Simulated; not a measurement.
# DyGe6Mn6O, PBE: a self-consistent calculation at fixed positions

Program: an electronic-structure code (development build), plane waves with its own PAW datasets. The cell is a crystal's, with a point defect. It was generated, and needn't be a real material.

## Input

Lengths are in Å, energies in eV and positions fractional. Keys for the starting density, mixing and convergence are left out.

```yaml
crystal:
  lattice:
    - [2.614272, 4.540095, -0.064023]
    - [-2.554032, 4.505315, 0.002271]
    - [-0.10358, -0.055704, 7.971136]
  atoms:
    - { symbol: Dy, position: [0.986024, 0.018549, 0.000182] }
    - { symbol: Ge, position: [0.301032, 0.352461, 0.502519] }
    - { symbol: Ge, position: [0.684968, 0.654419, 0.500094] }
    - { symbol: Ge, position: [0.351798, 0.323186, 0.006427] }
    - { symbol: Ge, position: [0.650432, 0.684487, 0.980453] }
    - { symbol: Ge, position: [0.005013, 0.008928, 0.344683] }
    - { symbol: Ge, position: [0.993118, 0.005813, 0.642181] }
    - { symbol: Mn, position: [0.473677, 0.506297, 0.247794] }
    - { symbol: Mn, position: [0.500726, 0.000212, 0.253707] }
    - { symbol: Mn, position: [0.998438, 0.516575, 0.251473] }
    - { symbol: Mn, position: [0.993766, 0.503579, 0.754468] }
    - { symbol: Mn, position: [0.512877, 0.966347, 0.723876] }
    - { symbol: Mn, position: [0.503075, 0.489914, 0.732678] }
    - { symbol: O, position: [0.281505, 0.0158, 0.484144] }
kpoints:
  mp_grid: { grid: [4, 4, 3], shift: [0.5, 0.0, 0.0] }
magnetization:
  spin_polarized: false
scf:
  occupations: { method: fermi_dirac }
  lower_state_search: "off"
hamiltonian:
  pseudopotentials: { kind: paw }
  xc: pbe
basis:
  ecutwfc: 420
```

## Result

- Free energy: -60328.2502 eV per cell, -4309.1607 eV per atom (its zero depends on the PAW datasets)
- Energy extrapolated to zero smearing: -60327.5821 eV per cell
- Valence electrons: 200
- k-points at the start of the run: 24
- Spin: not polarised

Electrons near each atom are the smooth valence density's integral over a sphere (radii in Å: Dy 1.40, Ge 1.40, Mn 1.40, O 0.95). The spheres may overlap, only waves up to 11 Å⁻¹ are summed, and the values aren't ionic charges.

| Atom | Electrons |
|---|---|
| Dy 1 | 18.06 |
| Ge 2 | 13.88 |
| Ge 3 | 13.63 |
| Ge 4 | 13.30 |
| Ge 5 | 13.31 |
| Ge 6 | 13.61 |
| Ge 7 | 13.29 |
| Mn 8 | 14.87 |
| Mn 9 | 14.94 |
| Mn 10 | 14.90 |
| Mn 11 | 14.94 |
| Mn 12 | 15.04 |
| Mn 13 | 14.90 |
| O 14 | 5.95 |

Long-wave Fourier components of the smooth valence density, as its integral over the cell times exp(-iG·r), in electrons:

| h k l | d, Å | Re | Im |
|---|---|---|---|
| 0 0 1 | 7.969 | -6.53 | -0.20 |
| 1 1 0 | 4.522 | -11.6 | -4.62 |
| 1 0 0 | 4.512 | -8.96 | -3.82 |
| 0 1 0 | 4.461 | -4.71 | 1.03 |
| 0 0 2 | 3.984 | -14.1 | -3.57 |
| 1 0 -1 | 3.976 | 7.17 | 7.11 |
| 1 1 -1 | 3.956 | 1.65 | 6.31 |
| 0 1 1 | 3.919 | -2.81 | -3.02 |
| 1 1 1 | 3.910 | 9.73 | 4.76 |
| 1 0 1 | 3.878 | -4.74 | 5.10 |
| 0 1 -1 | 3.867 | 1.30 | 0.76 |
| 1 0 -2 | 3.031 | 9.08 | -8.07 |
| 1 1 -2 | 3.010 | 2.22 | -3.20 |
| 0 1 2 | 2.995 | 10.8 | -5.72 |

This state isn't known to be the ground state.
